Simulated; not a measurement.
# Li4Ag2Sn2TbAu2In, PBE: a self-consistent calculation at fixed positions

Program: an electronic-structure code (development build), plane waves with its own PAW datasets. The cell is a stack of two films. It was generated, and needn't be a real material.

## Input

Lengths are in Å, energies in eV and positions fractional. Keys for the starting density, mixing and convergence are left out.

```yaml
crystal:
  lattice:
    - [4.787588, 0.066682, 0.017881]
    - [2.451542, 4.142374, -0.002586]
    - [0.044534, -0.033149, 11.698703]
  atoms:
    - { symbol: Li, position: [0.919588, 0.38274, 0.035671] }
    - { symbol: Li, position: [0.263057, 0.724618, 0.343555] }
    - { symbol: Ag, position: [0.601583, 0.055179, 0.182783] }
    - { symbol: Ag, position: [0.920376, 0.395531, 0.477934] }
    - { symbol: Sn, position: [0.922665, 0.386842, 0.262495] }
    - { symbol: Sn, position: [0.256771, 0.706072, 0.556922] }
    - { symbol: Li, position: [0.269754, 0.707535, 0.124146] }
    - { symbol: Li, position: [0.599401, 0.049587, 0.408252] }
    - { symbol: Tb, position: [0.679126, 0.087953, 0.690077] }
    - { symbol: Au, position: [0.034195, 0.396502, 0.773317] }
    - { symbol: Au, position: [0.656196, 0.077759, 0.957005] }
    - { symbol: In, position: [0.340253, 0.772907, 0.863606] }
kpoints:
  mp_grid: { grid: [5, 5, 2], shift: [0.5, 0.5, 0.5] }
magnetization:
  spin_polarized: false
scf:
  occupations: { method: fermi_dirac }
  lower_state_search: "off"
hamiltonian:
  pseudopotentials: { kind: paw }
  xc: pbe
basis:
  ecutwfc: 420
```

## Result

- Free energy: -69887.5557 eV per cell, -5823.9630 eV per atom (its zero depends on the PAW datasets)
- Energy extrapolated to zero smearing: -69887.1077 eV per cell
- Valence electrons: 148
- k-points at the start of the run: 25
- Spin: not polarised

Electrons near each atom are the smooth valence density's integral over a sphere (radii in Å: Li 1.40, Ag 1.40, Sn 1.40, Tb 1.40, Au 1.40, In 1.40). The spheres may overlap, only waves up to 11 Å⁻¹ are summed, and the values aren't ionic charges.

| Atom | Electrons |
|---|---|
| Li 1 | 2.74 |
| Li 2 | 2.82 |
| Ag 3 | 18.12 |
| Ag 4 | 18.17 |
| Sn 5 | 12.38 |
| Sn 6 | 12.37 |
| Li 7 | 2.64 |
| Li 8 | 2.71 |
| Tb 9 | 16.98 |
| Au 10 | 17.90 |
| Au 11 | 17.85 |
| In 12 | 11.45 |

Long-wave Fourier components of the smooth valence density, as its integral over the cell times exp(-iG·r), in electrons:

| h k l | d, Å | Re | Im |
|---|---|---|---|
| 0 0 1 | 11.698 | -1.66 | 14.8 |
| 0 0 2 | 5.849 | -10.5 | 0.15 |
| 1 1 0 | 4.187 | -11.9 | 8.13 |
| 0 1 0 | 4.108 | 5.93 | -22.8 |
| 1 0 0 | 4.086 | 4.40 | 22.6 |
| 1 1 1 | 3.947 | -10.8 | 24.0 |
| 1 1 -1 | 3.937 | 1.13 | 11.1 |
| 0 0 3 | 3.899 | -18.8 | 7.90 |
| 0 1 -1 | 3.883 | 26.8 | -0.69 |
| 1 0 1 | 3.869 | -12.5 | 9.75 |
| 0 1 1 | 3.869 | 20.8 | -1.67 |
| 1 0 -1 | 3.846 | -30.1 | 3.01 |
| 1 1 2 | 3.411 | 37.7 | -4.84 |
| 1 1 -2 | 3.398 | -5.42 | -1.18 |

This state isn't known to be the ground state.
